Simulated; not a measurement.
# HCl, PBE: a self-consistent calculation at fixed positions

Program: an electronic-structure code (development build), plane waves with its own PAW datasets. The cell matches entry 1010387 of the Crystallography Open Database, at 0.988 times its volume per atom.

## Input

Lengths are in Å, energies in eV and positions fractional. Keys for the starting density, mixing and convergence are left out.

```yaml
crystal:
  lattice:
    - [0.0, 2.718924, 2.718924]
    - [2.718924, 0.0, 2.718924]
    - [2.718924, 2.718924, 0.0]
  atoms:
    - { symbol: H, position: [0.0, 0.0, 0.0] }
    - { symbol: Cl, position: [0.5, 0.5, 0.5] }
kpoints:
  mp_grid: { grid: [6, 6, 6], shift: [0.0, 0.0, 0.0] }
magnetization:
  spin_polarized: false
scf:
  occupations: { method: fermi_dirac }
  lower_state_search: "off"
hamiltonian:
  pseudopotentials: { kind: paw }
  xc: pbe
basis:
  ecutwfc: 420
```

## Result

- Free energy: -1093.0824 eV per cell, -546.5412 eV per atom (its zero depends on the PAW datasets)
- Energy extrapolated to zero smearing: -1093.0739 eV per cell
- Valence electrons: 8
- k-points at the start of the run: 16
- Spin: not polarised

Electrons near each atom are the smooth valence density's integral over a sphere (radii in Å: H 0.66, Cl 1.28). The spheres may overlap, only waves up to 11 Å⁻¹ are summed, and the values aren't ionic charges.

| Atom | Electrons |
|---|---|
| H 1 | 0.30 |
| Cl 2 | 5.93 |

Long-wave Fourier components of the smooth valence density, as its integral over the cell times exp(-iG·r), in electrons:

| h k l | d, Å | Re | Im |
|---|---|---|---|
| 0 0 1 | 3.139 | -3.21 | 0.00 |
| 0 1 0 | 3.139 | -3.21 | 0.00 |
| 1 0 0 | 3.139 | -3.21 | 0.00 |
| 1 1 1 | 3.139 | -3.21 | 0.00 |
| 0 1 1 | 2.719 | 3.28 | 0.00 |
| 1 0 1 | 2.719 | 3.28 | 0.00 |
| 1 1 0 | 2.719 | 3.28 | 0.00 |
| 0 1 -1 | 1.923 | 1.37 | 0.00 |
| 1 0 -1 | 1.923 | 1.37 | 0.00 |
| 1 1 2 | 1.923 | 1.37 | 0.00 |
| 1 2 1 | 1.923 | 1.37 | 0.00 |
| 1 -1 0 | 1.923 | 1.37 | 0.00 |
| 2 1 1 | 1.923 | 1.37 | 0.00 |
| 0 1 2 | 1.640 | -0.40 | 0.00 |

This state isn't known to be the ground state.
